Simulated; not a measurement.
# Mn2V4O8, PBE +U: a self-consistent calculation at fixed positions

Program: an electronic-structure code (development build), plane waves with its own PAW datasets. The cell matches entry 9014940 of the Crystallography Open Database, at 1.018 times its volume per atom.

## Input

Lengths are in Å, energies in eV and positions fractional. Keys for the starting density, mixing and convergence are left out.

```yaml
crystal:
  lattice:
    - [0.0, 4.28575999, 4.28575999]
    - [4.28575999, 0.0, 4.28575999]
    - [4.28575999, 4.28575999, 0.0]
  atoms:
    - { symbol: Mn, position: [0.0, 0.0, 0.0], spin: 4.5 }
    - { symbol: Mn, position: [0.25, 0.25, 0.25], spin: -4.5 }
    - { symbol: V, position: [0.625, 0.625, 0.625], spin: 2.0 }
    - { symbol: V, position: [0.125, 0.625, 0.625], spin: -2.0 }
    - { symbol: V, position: [0.625, 0.625, 0.125], spin: 2.0 }
    - { symbol: V, position: [0.625, 0.125, 0.625], spin: -2.0 }
    - { symbol: O, position: [0.3883, 0.3883, 0.3883], spin: 0.0 }
    - { symbol: O, position: [0.4149, 0.8617, 0.8617], spin: 0.0 }
    - { symbol: O, position: [0.3883, 0.3883, 0.8351], spin: 0.0 }
    - { symbol: O, position: [0.8617, 0.4149, 0.8617], spin: 0.0 }
    - { symbol: O, position: [0.8351, 0.3883, 0.3883], spin: 0.0 }
    - { symbol: O, position: [0.8617, 0.8617, 0.8617], spin: 0.0 }
    - { symbol: O, position: [0.3883, 0.8351, 0.3883], spin: 0.0 }
    - { symbol: O, position: [0.8617, 0.8617, 0.4149], spin: 0.0 }
kpoints:
  mp_grid: { grid: [4, 4, 4], shift: [0.0, 0.0, 0.0] }
magnetization:
  spin_polarized: true
scf:
  occupations: { method: cold, width: 0.1478 }
hamiltonian:
  pseudopotentials: { kind: paw }
  xc: pbe
  hubbard:
    projectors: atomic
    sites:
      - { species: Mn, l: d, u_eff: 5.51 }
      - { species: V, l: d, u_eff: 4.94 }
basis:
  ecutwfc: 420
```

## Result

- Free energy: -23976.5352 eV per cell, -1712.6097 eV per atom (its zero depends on the PAW datasets)
- Energy extrapolated to zero smearing: -23976.5352 eV per cell
- Valence electrons: 130
- k-points at the start of the run: 36 (the crystal's symmetry wasn't imposed)
- Spin: collinear
- Total spin moment of the cell: about 0.0 μB

Electrons near each atom are the smooth valence density's integral over a sphere (radii in Å: Mn 1.40, V 1.40, O 0.95). The spheres may overlap, only waves up to 11 Å⁻¹ are summed, and the values aren't ionic charges. The spin moments are the program's own, from other spheres that don't overlap.

| Atom | Electrons | Spin moment, μB |
|---|---|---|
| Mn 1 | 14.27 | 4.08 |
| Mn 2 | 14.27 | -4.08 |
| V 3 | 12.68 | 1.57 |
| V 4 | 12.68 | -1.58 |
| V 5 | 12.68 | 1.58 |
| V 6 | 12.68 | -1.57 |
| O 7 | 5.78 | 0.01 |
| O 8 | 5.78 | 0.00 |
| O 9 | 5.78 | 0.00 |
| O 10 | 5.78 | -0.01 |
| O 11 | 5.78 | -0.01 |
| O 12 | 5.78 | 0.02 |
| O 13 | 5.78 | -0.02 |
| O 14 | 5.78 | 0.01 |

Long-wave Fourier components of the smooth valence density, as its integral over the cell times exp(-iG·r), in electrons:

| h k l | d, Å | Re | Im |
|---|---|---|---|
| 0 0 1 | 4.949 | -6.22 | 6.22 |
| 0 1 0 | 4.949 | -6.22 | 6.22 |
| 1 0 0 | 4.949 | -6.22 | 6.22 |
| 1 1 1 | 4.949 | -6.22 | -6.22 |
| 0 1 -1 | 3.030 | 21.8 | 0.00 |
| 1 0 -1 | 3.030 | 21.8 | 0.00 |
| 1 1 2 | 3.030 | 21.8 | 0.00 |
| 1 2 1 | 3.030 | 21.8 | 0.00 |
| 1 -1 0 | 3.030 | 21.8 | 0.00 |
| 2 1 1 | 3.030 | 21.8 | 0.00 |
| 0 1 2 | 2.584 | 18.8 | 18.8 |
| 0 2 1 | 2.584 | 18.8 | 18.8 |
| 1 0 2 | 2.584 | 18.8 | 18.8 |
| 1 1 -1 | 2.584 | 18.8 | -18.8 |

This state isn't known to be the ground state.
